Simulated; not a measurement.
# Ba2Ti2O6, r2SCAN +U: a self-consistent calculation at fixed positions

Program: an electronic-structure code (development build), plane waves with its own PAW datasets. The cell matches entry 1559963 of the Crystallography Open Database, at 0.993 times its volume per atom.

## Input

Lengths are in Å, energies in eV and positions fractional. Keys for the starting density, mixing and convergence are left out.

```yaml
crystal:
  lattice:
    - [4.02650773, 4.02650773, 0.0]
    - [0.0, 4.02650773, 4.02650773]
    - [4.02650773, 0.0, 4.02650773]
  atoms:
    - { symbol: Ba, position: [0.0, 0.0, 0.0] }
    - { symbol: Ba, position: [0.5, 0.5, 0.5] }
    - { symbol: Ti, position: [0.25, 0.25, 0.25] }
    - { symbol: Ti, position: [0.75, 0.75, 0.75] }
    - { symbol: O, position: [0.0, 0.5, 0.5] }
    - { symbol: O, position: [0.5, 0.0, 0.0] }
    - { symbol: O, position: [0.0, 0.5, 0.0] }
    - { symbol: O, position: [0.5, 0.0, 0.5] }
    - { symbol: O, position: [0.0, 0.0, 0.5] }
    - { symbol: O, position: [0.5, 0.5, 0.0] }
kpoints:
  mp_grid: { grid: [4, 4, 4], shift: [0.0, 0.0, 0.0] }
magnetization:
  spin_polarized: true
scf:
  occupations: { method: gaussian, width: 0.0788 }
hamiltonian:
  pseudopotentials: { kind: paw }
  xc: r2scan
  hubbard:
    projectors: all-electron-ortho-atomic
    sites: [{ species: Ti, l: d, u: 4.9, j: 0.58 }]
basis:
  ecutwfc: 500
```

## Result

- Free energy: -20360.3327 eV per cell, -2036.0333 eV per atom (its zero depends on the PAW datasets)
- Energy extrapolated to zero smearing: -20360.3327 eV per cell
- Valence electrons: 80
- k-points at the start of the run: 8
- Spin: collinear, with every site's spin moment under 0.01 μB

Electrons near each atom are the smooth valence density's integral over a sphere (radii in Å: Ba 1.40, Ti 1.40, O 0.95). The spheres may overlap, only waves up to 11 Å⁻¹ are summed, and the values aren't ionic charges.

| Atom | Electrons |
|---|---|
| Ba 1 | 7.44 |
| Ba 2 | 7.44 |
| Ti 3 | 11.42 |
| Ti 4 | 11.42 |
| O 5 | 5.75 |
| O 6 | 5.75 |
| O 7 | 5.75 |
| O 8 | 5.75 |
| O 9 | 5.75 |
| O 10 | 5.75 |

Long-wave Fourier components of the smooth valence density, as its integral over the cell times exp(-iG·r), in electrons:

| h k l | d, Å | Re | Im |
|---|---|---|---|
| 0 1 1 | 4.027 | -16.9 | 0.00 |
| 1 0 1 | 4.027 | -16.9 | 0.00 |
| 1 1 0 | 4.027 | -16.9 | 0.00 |
| 0 1 -1 | 2.847 | 10.8 | 0.00 |
| 1 0 -1 | 2.847 | 10.8 | 0.00 |
| 1 1 2 | 2.847 | 10.8 | 0.00 |
| 1 2 1 | 2.847 | 10.8 | 0.00 |
| 1 -1 0 | 2.847 | 10.8 | 0.00 |
| 2 1 1 | 2.847 | 10.8 | 0.00 |
| 0 0 2 | 2.325 | 14.6 | 0.00 |
| 0 2 0 | 2.325 | 14.6 | 0.00 |
| 2 0 0 | 2.325 | 14.6 | 0.00 |
| 2 2 2 | 2.325 | 14.6 | 0.00 |
| 0 2 2 | 2.013 | 30.0 | 0.00 |

This state isn't known to be the ground state.
